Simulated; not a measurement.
# PbSe, a composed functional: a self-consistent calculation at fixed positions

Program: an electronic-structure code (development build), plane waves with its own PAW datasets. The cell is a known structure type with other elements put in, then strained and with its atoms displaced. It was generated, and needn't be a real material.

## Input

Lengths are in Å, energies in eV and positions fractional. Keys for the starting density, mixing and convergence are left out.

```yaml
crystal:
  lattice:
    - [-0.027423, 3.045096, 3.000274]
    - [3.030564, 0.037264, 2.935587]
    - [3.255492, 3.205337, -0.187664]
  atoms:
    - { symbol: Pb, position: [0.005166, 0.987046, 0.947373] }
    - { symbol: Se, position: [0.524619, 0.448066, 0.472777] }
kpoints:
  mp_grid: { grid: [5, 5, 5], shift: [0.0, 0.0, 0.0] }
magnetization:
  spin_polarized: false
scf:
  occupations: { method: tetrahedron }
  lower_state_search: "off"
hamiltonian:
  pseudopotentials: { kind: paw }
  xc: { exchange: { b88: 0.15, pbe: 0.85 }, correlation: pbesol }
basis:
  ecutwfc: 420
```

## Result

- Free energy: -17407.6898 eV per cell, -8703.8449 eV per atom (its zero depends on the PAW datasets)
- Valence electrons: 30
- k-points at the start of the run: 63
- Spin: not polarised

Electrons near each atom are the smooth valence density's integral over a sphere (radii in Å: Pb 1.40, Se 1.40). The spheres may overlap, only waves up to 11 Å⁻¹ are summed, and the values aren't ionic charges.

| Atom | Electrons |
|---|---|
| Pb 1 | 11.86 |
| Se 2 | 14.94 |

Long-wave Fourier components of the smooth valence density, as its integral over the cell times exp(-iG·r), in electrons:

| h k l | d, Å | Re | Im |
|---|---|---|---|
| 0 0 1 | 3.808 | -3.67 | 0.84 |
| 1 0 0 | 3.558 | -3.24 | 1.58 |
| 1 1 1 | 3.513 | -3.29 | -0.84 |
| 0 1 0 | 3.462 | -2.77 | -3.11 |
| 0 1 1 | 3.144 | 17.0 | 8.49 |
| 1 0 1 | 3.100 | 18.5 | 2.42 |
| 1 1 0 | 3.053 | 18.4 | 2.27 |
| 1 0 -1 | 2.283 | 13.3 | -4.70 |
| 1 1 2 | 2.278 | 11.7 | 7.76 |
| 0 1 -1 | 2.216 | 13.4 | 0.08 |
| 1 -1 0 | 2.144 | 12.1 | -4.39 |
| 2 1 1 | 2.137 | 12.6 | 3.17 |
| 1 2 1 | 2.108 | 10.6 | 7.15 |
| 0 1 2 | 1.973 | -2.89 | -1.87 |

This state isn't known to be the ground state.
